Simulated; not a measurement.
# Zn2CaRe2, a composed functional: a self-consistent calculation at fixed positions

Program: an electronic-structure code (development build), plane waves with its own PAW datasets. The cell is a known structure type with other elements put in, at an estimated volume. It was generated, and needn't be a real material.

## Input

Lengths are in Å, energies in eV and positions fractional. Keys for the starting density, mixing and convergence are left out.

```yaml
crystal:
  lattice:
    - [3.991065, 0.0, 0.0]
    - [-1.995533, 3.456365, 0.0]
    - [0.0, 0.0, 6.707794]
  atoms:
    - { symbol: Zn, position: [0.3333, 0.6667, 0.6307] }
    - { symbol: Zn, position: [0.6667, 0.3333, 0.3693] }
    - { symbol: Ca, position: [0.0, 0.0, 0.0] }
    - { symbol: Re, position: [0.3333, 0.6667, 0.2571] }
    - { symbol: Re, position: [0.6667, 0.3333, 0.7429] }
kpoints:
  mp_grid: { grid: [3, 3, 2], shift: [0, 0, 0] }
magnetization:
  spin_polarized: false
scf:
  occupations: { method: fermi_dirac }
hamiltonian:
  pseudopotentials: { kind: paw }
  xc: { exchange: pbesol, correlation: pbesol, exx: { coeff: 0.054 } }
basis:
  ecutwfc: 420
```

## Result

The hybrid ran on the mesh above. Its free energy and density were then corrected to a 5×5×3 mesh, by adding the change that a PBEsol run showed between the two meshes.

- Free energy: -29842.8024 eV per cell, -5968.5605 eV per atom (its zero depends on the PAW datasets)
- Valence electrons: 64
- k-points at the start of the run: 8
- Spin: not polarised

Electrons near each atom are the smooth valence density's integral over a sphere (radii in Å: Zn 1.40, Ca 1.40, Re 1.40). The spheres may overlap, only waves up to 11 Å⁻¹ are summed, and the values aren't ionic charges.

| Atom | Electrons |
|---|---|
| Zn 1 | 11.86 |
| Zn 2 | 11.86 |
| Ca 3 | 8.78 |
| Re 4 | 13.64 |
| Re 5 | 13.64 |

Long-wave Fourier components of the smooth valence density, as its integral over the cell times exp(-iG·r), in electrons:

| h k l | d, Å | Re | Im |
|---|---|---|---|
| 0 0 1 | 6.708 | -7.57 | 0.00 |
| 0 1 0 | 3.456 | -12.1 | 0.00 |
| 1 0 0 | 3.456 | -12.1 | 0.00 |
| 1 -1 0 | 3.456 | -12.2 | 0.00 |
| 0 0 2 | 3.354 | -13.4 | 0.00 |
| 0 1 1 | 3.072 | 15.6 | 0.00 |
| 0 1 -1 | 3.072 | 8.20 | 0.00 |
| 1 0 1 | 3.072 | 8.20 | 0.00 |
| 1 0 -1 | 3.072 | 15.6 | 0.00 |
| 1 -1 1 | 3.072 | 15.6 | 0.00 |
| 1 -1 -1 | 3.072 | 8.20 | 0.00 |
| 0 1 2 | 2.407 | 22.9 | 0.00 |
| 0 1 -2 | 2.407 | -0.33 | 0.00 |
| 1 0 2 | 2.407 | -0.33 | 0.00 |

This state isn't known to be the ground state.
